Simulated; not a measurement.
# YIr2Si2, a composed functional: a self-consistent calculation at fixed positions

Program: an electronic-structure code (development build), plane waves with its own PAW datasets. The cell is strained, with displaced atoms. It was generated, and needn't be a real material.

## Input

Lengths are in Å, energies in eV and positions fractional. Keys for the starting density, mixing and convergence are left out.

```yaml
crystal:
  lattice:
    - [0.028383, 3.854886, -0.007895]
    - [4.052424, 0.028383, 0.131432]
    - [1.879684, 1.951289, -4.78852]
  atoms:
    - { symbol: "Y", position: [0.991285, 0.043412, 0.976534] }
    - { symbol: Ir, position: [0.781308, 0.24841, 0.498265] }
    - { symbol: Ir, position: [0.251659, 0.783184, 0.458887] }
    - { symbol: Si, position: [0.414348, 0.425206, 0.247313] }
    - { symbol: Si, position: [0.603135, 0.644222, 0.747663] }
kpoints:
  mp_grid: { grid: [3, 3, 3], shift: [0, 0, 0] }
magnetization:
  spin_polarized: false
scf:
  occupations: { method: fermi_dirac }
hamiltonian:
  pseudopotentials: { kind: paw }
  xc:
    exchange: pbe
    correlation: pbe
    exx: { coeff: 0.239, omega: 0.118 }
basis:
  ecutwfc: 420
```

## Result

The hybrid ran on the mesh above. Its free energy and density were then corrected to a 5×5×4 mesh, by adding the change that a PBE run showed between the two meshes.

- Free energy: -29002.1271 eV per cell, -5800.4254 eV per atom (its zero depends on the PAW datasets)
- Valence electrons: 53
- k-points at the start of the run: 14
- Spin: not polarised

Electrons near each atom are the smooth valence density's integral over a sphere (radii in Å: Y 1.40, Ir 1.40, Si 1.40). The spheres may overlap, only waves up to 11 Å⁻¹ are summed, and the values aren't ionic charges.

| Atom | Electrons |
|---|---|
| Y 1 | 8.98 |
| Ir 2 | 16.60 |
| Ir 3 | 16.65 |
| Si 4 | 4.76 |
| Si 5 | 4.21 |

Long-wave Fourier components of the smooth valence density, as its integral over the cell times exp(-iG·r), in electrons:

| h k l | d, Å | Re | Im |
|---|---|---|---|
| 0 0 1 | 4.843 | -19.1 | -2.51 |
| 0 1 0 | 3.823 | 6.30 | -1.45 |
| 0 1 1 | 3.649 | 4.64 | -0.36 |
| 1 0 1 | 3.587 | -0.69 | 1.21 |
| 1 0 0 | 3.575 | 5.70 | 0.28 |
| 1 1 1 | 2.811 | -12.1 | 0.44 |
| 1 -1 0 | 2.771 | -11.9 | 1.92 |
| 0 1 -1 | 2.608 | 1.01 | -1.11 |
| 1 0 2 | 2.481 | 9.95 | 2.25 |
| 1 1 0 | 2.477 | 19.9 | -4.15 |
| 1 0 -1 | 2.469 | 5.11 | -0.53 |
| 1 -1 1 | 2.457 | 18.3 | 3.70 |
| 0 1 2 | 2.446 | 2.54 | -0.46 |
| 0 0 2 | 2.421 | 17.0 | 5.08 |

This state isn't known to be the ground state.
